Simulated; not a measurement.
# Pt6Sn2, r2SCAN: a self-consistent calculation at fixed positions

Program: an electronic-structure code (development build), plane waves with its own PAW datasets. The cell is a known structure type with other elements put in, at an estimated volume. It was generated, and needn't be a real material.

## Input

Lengths are in Å, energies in eV and positions fractional. Keys for the starting density, mixing and convergence are left out.

```yaml
crystal:
  lattice:
    - [5.605633, 0.0, 0.0]
    - [0.0, 4.489954, 0.0]
    - [0.0, 0.0, 4.869518]
  atoms:
    - { symbol: Pt, position: [0.0, 0.25, 0.6631] }
    - { symbol: Pt, position: [0.5, 0.25, 0.6631] }
    - { symbol: Pt, position: [0.5, 0.75, 0.3369] }
    - { symbol: Pt, position: [0.0, 0.75, 0.3369] }
    - { symbol: Pt, position: [0.25, 0.75, 0.8277] }
    - { symbol: Pt, position: [0.75, 0.25, 0.1723] }
    - { symbol: Sn, position: [0.25, 0.25, 0.1687] }
    - { symbol: Sn, position: [0.75, 0.75, 0.8313] }
kpoints:
  mp_grid: { grid: [3, 4, 4], shift: [0.0, 0.0, 0.5] }
magnetization:
  spin_polarized: false
scf:
  occupations: { method: fermi_dirac, width: 0.0329 }
  lower_state_search: "off"
hamiltonian:
  pseudopotentials: { kind: paw }
  xc: r2scan
basis:
  ecutwfc: 500
```

## Result

- Free energy: -87299.8859 eV per cell, -10912.4857 eV per atom (its zero depends on the PAW datasets)
- Energy extrapolated to zero smearing: -87299.8796 eV per cell
- Valence electrons: 136
- k-points at the start of the run: 12
- Spin: not polarised

Electrons near each atom are the smooth valence density's integral over a sphere (radii in Å: Pt 1.40, Sn 1.40). The spheres may overlap, only waves up to 11 Å⁻¹ are summed, and the values aren't ionic charges.

| Atom | Electrons |
|---|---|
| Pt 1 | 17.24 |
| Pt 2 | 17.24 |
| Pt 3 | 17.24 |
| Pt 4 | 17.24 |
| Pt 5 | 17.24 |
| Pt 6 | 17.24 |
| Sn 7 | 12.47 |
| Sn 8 | 12.47 |

Long-wave Fourier components of the smooth valence density, as its integral over the cell times exp(-iG·r), in electrons:

| h k l | d, Å | Re | Im |
|---|---|---|---|
| 0 0 1 | 4.870 | -6.00 | 0.00 |
| 1 0 1 | 3.676 | 6.04 | 0.00 |
| 1 0 -1 | 3.676 | -6.04 | 0.00 |
| 1 1 0 | 3.504 | 6.44 | 0.00 |
| 1 -1 0 | 3.504 | -6.44 | 0.00 |
| 0 1 1 | 3.301 | 4.24 | 0.00 |
| 0 1 -1 | 3.301 | -4.24 | 0.00 |
| 1 1 1 | 2.844 | 2.19 | 0.00 |
| 1 1 -1 | 2.844 | 2.19 | 0.00 |
| 1 -1 1 | 2.844 | -2.19 | 0.00 |
| 1 -1 -1 | 2.844 | -2.19 | 0.00 |
| 2 0 0 | 2.803 | 5.09 | 0.00 |
| 0 0 2 | 2.435 | -32.5 | 0.00 |
| 2 0 1 | 2.429 | -32.4 | 0.00 |

This state isn't known to be the ground state.
